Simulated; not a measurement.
# Se6Sn2Sr4, PBE: a self-consistent calculation at fixed positions

Program: an electronic-structure code (development build), plane waves with its own PAW datasets. The cell is a known structure type with other elements put in, at an estimated volume. It was generated, and needn't be a real material.

## Input

Lengths are in Å, energies in eV and positions fractional. Keys for the starting density, mixing and convergence are left out.

```yaml
crystal:
  lattice:
    - [3.757375, 6.498312, 0.0]
    - [3.757375, -6.498312, 0.0]
    - [2.462415, 0.0, -7.075083]
  atoms:
    - { symbol: Se, position: [0.762, 0.244, 0.014] }
    - { symbol: Se, position: [0.244, 0.762, 0.514] }
    - { symbol: Sn, position: [0.454, 0.272, 0.893] }
    - { symbol: Sn, position: [0.272, 0.454, 0.393] }
    - { symbol: Se, position: [0.052, 0.896, 0.015] }
    - { symbol: Se, position: [0.896, 0.052, 0.515] }
    - { symbol: Sr, position: [0.788, 0.952, 0.884] }
    - { symbol: Sr, position: [0.952, 0.788, 0.384] }
    - { symbol: Sr, position: [0.628, 0.114, 0.384] }
    - { symbol: Sr, position: [0.114, 0.628, 0.884] }
    - { symbol: Se, position: [0.409, 0.591, 0.0] }
    - { symbol: Se, position: [0.591, 0.409, 0.5] }
kpoints:
  mp_grid: { grid: [3, 3, 3], shift: [0.0, 0.0, 0.5] }
magnetization:
  spin_polarized: false
scf:
  occupations: { method: fermi_dirac, width: 0.0194 }
  lower_state_search: "off"
hamiltonian:
  pseudopotentials: { kind: paw }
  xc: pbe
basis:
  ecutwfc: 420
```

## Result

- Free energy: -59046.8468 eV per cell, -4920.5706 eV per atom (its zero depends on the PAW datasets)
- Energy extrapolated to zero smearing: -59046.8468 eV per cell
- Valence electrons: 164
- k-points at the start of the run: 10
- Spin: not polarised

Electrons near each atom are the smooth valence density's integral over a sphere (radii in Å: Se 1.40, Sn 1.40, Sr 1.40). The spheres may overlap, only waves up to 11 Å⁻¹ are summed, and the values aren't ionic charges.

| Atom | Electrons |
|---|---|
| Se 1 | 15.35 |
| Se 2 | 15.35 |
| Sn 3 | 12.16 |
| Sn 4 | 12.16 |
| Se 5 | 15.38 |
| Se 6 | 15.38 |
| Sr 7 | 8.47 |
| Sr 8 | 8.47 |
| Sr 9 | 8.44 |
| Sr 10 | 8.44 |
| Se 11 | 15.21 |
| Se 12 | 15.21 |

Long-wave Fourier components of the smooth valence density, as its integral over the cell times exp(-iG·r), in electrons:

| h k l | d, Å | Re | Im |
|---|---|---|---|
| 1 -1 0 | 6.498 | 1.54 | 0.00 |
| 0 1 0 | 6.229 | -0.51 | -0.40 |
| 1 0 0 | 6.229 | -0.51 | -0.40 |
| 0 1 1 | 5.534 | 0.77 | 0.32 |
| 1 0 1 | 5.534 | -0.77 | -0.32 |
| 1 -1 1 | 4.786 | 3.22 | -2.08 |
| 1 -1 -1 | 4.786 | -3.22 | -2.08 |
| 0 1 -1 | 4.122 | 0.23 | -4.35 |
| 1 0 -1 | 4.122 | -0.23 | 4.35 |
| 1 -2 0 | 3.698 | 2.75 | -1.64 |
| 2 -1 0 | 3.698 | 2.75 | 1.64 |
| 1 1 0 | 3.549 | 67.7 | 47.4 |
| 0 1 2 | 3.547 | 4.99 | -5.48 |
| 1 0 2 | 3.547 | 4.99 | -5.48 |

This state isn't known to be the ground state.
